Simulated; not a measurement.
# HfAs3, a composed functional: a self-consistent calculation at fixed positions

Program: an electronic-structure code (development build), plane waves with its own PAW datasets. The cell is a known structure type with other elements put in, at an estimated volume. It was generated, and needn't be a real material.

## Input

Lengths are in Å, energies in eV and positions fractional. Keys for the starting density, mixing and convergence are left out.

```yaml
crystal:
  lattice:
    - [0.0, 4.099521, 0.0]
    - [4.099521, 0.0, 0.0]
    - [2.04976, 2.04976, -4.770274]
  atoms:
    - { symbol: Hf, position: [0.0, 0.0, 0.0] }
    - { symbol: As, position: [0.5, 0.5, 0.0] }
    - { symbol: As, position: [0.75, 0.25, 0.5] }
    - { symbol: As, position: [0.25, 0.75, 0.5] }
kpoints:
  mp_grid: { grid: [5, 5, 4], shift: [0.0, 0.0, 0.0] }
magnetization:
  spin_polarized: false
scf:
  occupations: { method: gaussian, width: 0.0144 }
  lower_state_search: "off"
hamiltonian:
  pseudopotentials: { kind: paw }
  xc:
    exchange: { pbe: { weight: 1.0, kappa: 0.895, mu: 0.1435 } }
    correlation: pbe
basis:
  ecutwfc: 420
```

## Result

- Free energy: -30069.3592 eV per cell, -7517.3398 eV per atom (its zero depends on the PAW datasets)
- Energy extrapolated to zero smearing: -30069.3590 eV per cell
- Valence electrons: 71
- k-points at the start of the run: 33
- Spin: not polarised

Electrons near each atom are the smooth valence density's integral over a sphere (radii in Å: Hf 1.40, As 1.40). The spheres may overlap, only waves up to 11 Å⁻¹ are summed, and the values aren't ionic charges.

| Atom | Electrons |
|---|---|
| Hf 1 | 23.73 |
| As 2 | 14.02 |
| As 3 | 13.83 |
| As 4 | 13.83 |

Long-wave Fourier components of the smooth valence density, as its integral over the cell times exp(-iG·r), in electrons:

| h k l | d, Å | Re | Im |
|---|---|---|---|
| 0 0 1 | 4.770 | 9.11 | 0.00 |
| 0 1 0 | 3.767 | 8.22 | 0.00 |
| 0 1 1 | 3.767 | 8.22 | 0.00 |
| 1 0 0 | 3.767 | 8.22 | 0.00 |
| 1 0 1 | 3.767 | 8.22 | 0.00 |
| 1 1 1 | 2.899 | 7.13 | 0.00 |
| 1 -1 0 | 2.899 | 7.14 | 0.00 |
| 0 1 -1 | 2.513 | 6.30 | 0.00 |
| 1 0 -1 | 2.513 | 6.30 | 0.00 |
| 0 1 2 | 2.513 | 6.30 | 0.00 |
| 1 0 2 | 2.513 | 6.30 | 0.00 |
| 1 1 0 | 2.477 | 41.0 | 0.00 |
| 1 1 2 | 2.477 | 41.0 | 0.00 |
| 1 -1 1 | 2.477 | 41.0 | 0.00 |

This state isn't known to be the ground state.
